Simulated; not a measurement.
# Ho4Ge5NNi, r2SCAN: a self-consistent calculation at fixed positions

Program: an electronic-structure code (development build), plane waves with its own PAW datasets. The cell is a crystal's, with a point defect. It was generated, and needn't be a real material.

## Input

Lengths are in Å, energies in eV and positions fractional. Keys for the starting density, mixing and convergence are left out.

```yaml
crystal:
  lattice:
    - [0.000272, 4.164415, 0.029187]
    - [7.606351, -2.081711, 0.029086]
    - [2.169754, -0.045807, -6.57083]
  atoms:
    - { symbol: Ho, position: [0.393649, 0.811887, 0.392896] }
    - { symbol: Ho, position: [0.591749, 0.181235, 0.608103] }
    - { symbol: Ho, position: [0.355502, 0.697002, 0.934421] }
    - { symbol: Ho, position: [0.664181, 0.307624, 0.062535] }
    - { symbol: Ge, position: [0.997538, 3.3e-05, 0.00543] }
    - { symbol: Ge, position: [0.205042, 0.406001, 0.735681] }
    - { symbol: Ge, position: [0.809966, 0.606702, 0.274318] }
    - { symbol: Ge, position: [0.060053, 0.132748, 0.340724] }
    - { symbol: Ge, position: [0.935027, 0.877526, 0.660898] }
    - { symbol: "N", position: [0.212859, 0.431658, 0.354627] }
    - { symbol: Ni, position: [0.795701, 0.563154, 0.644005] }
kpoints:
  mp_grid: { grid: [5, 3, 3], shift: [0.5, 0.5, 0.5] }
magnetization:
  spin_polarized: false
scf:
  occupations: { method: gaussian, width: 0.0122 }
hamiltonian:
  pseudopotentials: { kind: paw }
  xc: r2scan
basis:
  ecutwfc: 500
```

## Result

- Free energy: -73060.0155 eV per cell, -6641.8196 eV per atom (its zero depends on the PAW datasets)
- Energy extrapolated to zero smearing: -73060.0112 eV per cell
- Valence electrons: 177
- k-points at the start of the run: 23
- Spin: not polarised

Electrons near each atom are the smooth valence density's integral over a sphere (radii in Å: Ho 1.40, Ge 1.40, N 1.02, Ni 1.38). The spheres may overlap, only waves up to 11 Å⁻¹ are summed, and the values aren't ionic charges.

| Atom | Electrons |
|---|---|
| Ho 1 | 18.98 |
| Ho 2 | 18.95 |
| Ho 3 | 18.97 |
| Ho 4 | 18.98 |
| Ge 5 | 12.83 |
| Ge 6 | 13.12 |
| Ge 7 | 13.00 |
| Ge 8 | 13.19 |
| Ge 9 | 13.29 |
| N 10 | 4.47 |
| Ni 11 | 17.90 |

Long-wave Fourier components of the smooth valence density, as its integral over the cell times exp(-iG·r), in electrons:

| h k l | d, Å | Re | Im |
|---|---|---|---|
| 0 1 0 | 7.237 | -7.71 | 5.44 |
| 0 0 1 | 6.583 | -12.0 | 9.86 |
| 0 1 1 | 5.848 | -4.88 | -12.1 |
| 0 1 -1 | 4.260 | -4.31 | 5.25 |
| 1 0 0 | 4.006 | 0.30 | 10.9 |
| 1 -1 0 | 3.997 | -5.33 | -9.98 |
| 0 2 1 | 3.686 | -9.16 | 15.7 |
| 0 2 0 | 3.618 | -14.6 | -8.33 |
| 1 -1 -1 | 3.576 | 0.53 | 6.83 |
| 1 0 1 | 3.537 | -2.67 | -5.09 |
| 0 1 2 | 3.419 | -8.64 | 5.93 |
| 1 0 -1 | 3.318 | 1.79 | -4.94 |
| 0 0 2 | 3.291 | 3.53 | -9.44 |
| 1 -1 1 | 3.276 | 3.49 | 9.22 |

This state isn't known to be the ground state.
